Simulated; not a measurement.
# Cr4S6, r2SCAN +U: a self-consistent calculation at fixed positions

Program: an electronic-structure code (development build), plane waves with its own PAW datasets. The cell matches entry 9007441 of the Crystallography Open Database, at 1.040 times its volume per atom.

## Input

Lengths are in Å, energies in eV and positions fractional. Keys for the starting density, mixing and convergence are left out.

```yaml
crystal:
  lattice:
    - [3.007314, -5.208818, 0.0]
    - [-3.007314, 1.736269, 5.638778]
    - [-3.007314, -5.208818, 0.0]
  atoms:
    - { symbol: Cr, position: [0.0, 0.5, 0.5] }
    - { symbol: Cr, position: [0.0, 0.0, 0.0] }
    - { symbol: Cr, position: [0.6666, 0.9999, 0.6667] }
    - { symbol: Cr, position: [0.3334, 0.0001, 0.3333] }
    - { symbol: S, position: [0.8333, 0.75, 0.4167] }
    - { symbol: S, position: [0.1667, 0.75, 0.75] }
    - { symbol: S, position: [0.5, 0.75, 0.0833] }
    - { symbol: S, position: [0.1667, 0.25, 0.5833] }
    - { symbol: S, position: [0.8333, 0.25, 0.25] }
    - { symbol: S, position: [0.5, 0.25, 0.9167] }
kpoints:
  mp_grid: { grid: [4, 3, 4], shift: [0.5, 0.5, 0.0] }
magnetization:
  spin_polarized: false
scf:
  occupations: { method: fermi_dirac }
  lower_state_search: "off"
hamiltonian:
  pseudopotentials: { kind: paw }
  xc: r2scan
  hubbard:
    projectors: all-electron-ortho-atomic
    sites: [{ species: Cr, l: d, u_eff: 3.2 }]
basis:
  ecutwfc: 500
```

## Result

- Free energy: -18956.1843 eV per cell, -1895.6184 eV per atom (its zero depends on the PAW datasets)
- Energy extrapolated to zero smearing: -18956.1155 eV per cell
- Valence electrons: 92
- k-points at the start of the run: 24
- Spin: not polarised

Electrons near each atom are the smooth valence density's integral over a sphere (radii in Å: Cr 1.40, S 1.32). The spheres may overlap, only waves up to 11 Å⁻¹ are summed, and the values aren't ionic charges.

| Atom | Electrons |
|---|---|
| Cr 1 | 13.33 |
| Cr 2 | 13.24 |
| Cr 3 | 13.29 |
| Cr 4 | 13.29 |
| S 5 | 5.39 |
| S 6 | 5.38 |
| S 7 | 5.39 |
| S 8 | 5.39 |
| S 9 | 5.38 |
| S 10 | 5.39 |

Eigenvalues of the Hubbard occupation matrices (for one spin):

- Cr 1 3d: 0.16 0.23 0.26 0.90 0.91
- Cr 2 3d: 0.10 0.24 0.39 0.69 0.96
- Cr 3 3d: 0.11 0.23 0.42 0.65 0.97
- Cr 4 3d: 0.11 0.23 0.42 0.65 0.97

Long-wave Fourier components of the smooth valence density, as its integral over the cell times exp(-iG·r), in electrons:

| h k l | d, Å | Re | Im |
|---|---|---|---|
| 0 1 0 | 5.639 | 24.3 | 0.00 |
| 0 0 1 | 4.978 | -11.8 | 0.00 |
| 1 -1 0 | 4.978 | -11.8 | 0.00 |
| 1 0 1 | 4.978 | -11.7 | 0.00 |
| 1 0 0 | 4.435 | 11.3 | 0.00 |
| 0 1 1 | 4.435 | 11.3 | 0.00 |
| 1 -1 1 | 4.435 | 11.3 | 0.00 |
| 1 -2 0 | 3.283 | 9.85 | 0.00 |
| 0 1 -1 | 3.283 | 9.82 | 0.00 |
| 1 1 1 | 3.283 | 9.79 | 0.00 |
| 1 -1 -1 | 3.007 | 29.3 | 0.00 |
| 2 -1 1 | 3.007 | 29.3 | 0.00 |
| 1 0 2 | 3.007 | 29.4 | 0.00 |
| 0 2 1 | 2.837 | -8.95 | 0.00 |

A later search on this cell and these settings reached a state 1.4 meV per atom lower, so the state above isn't the ground state.
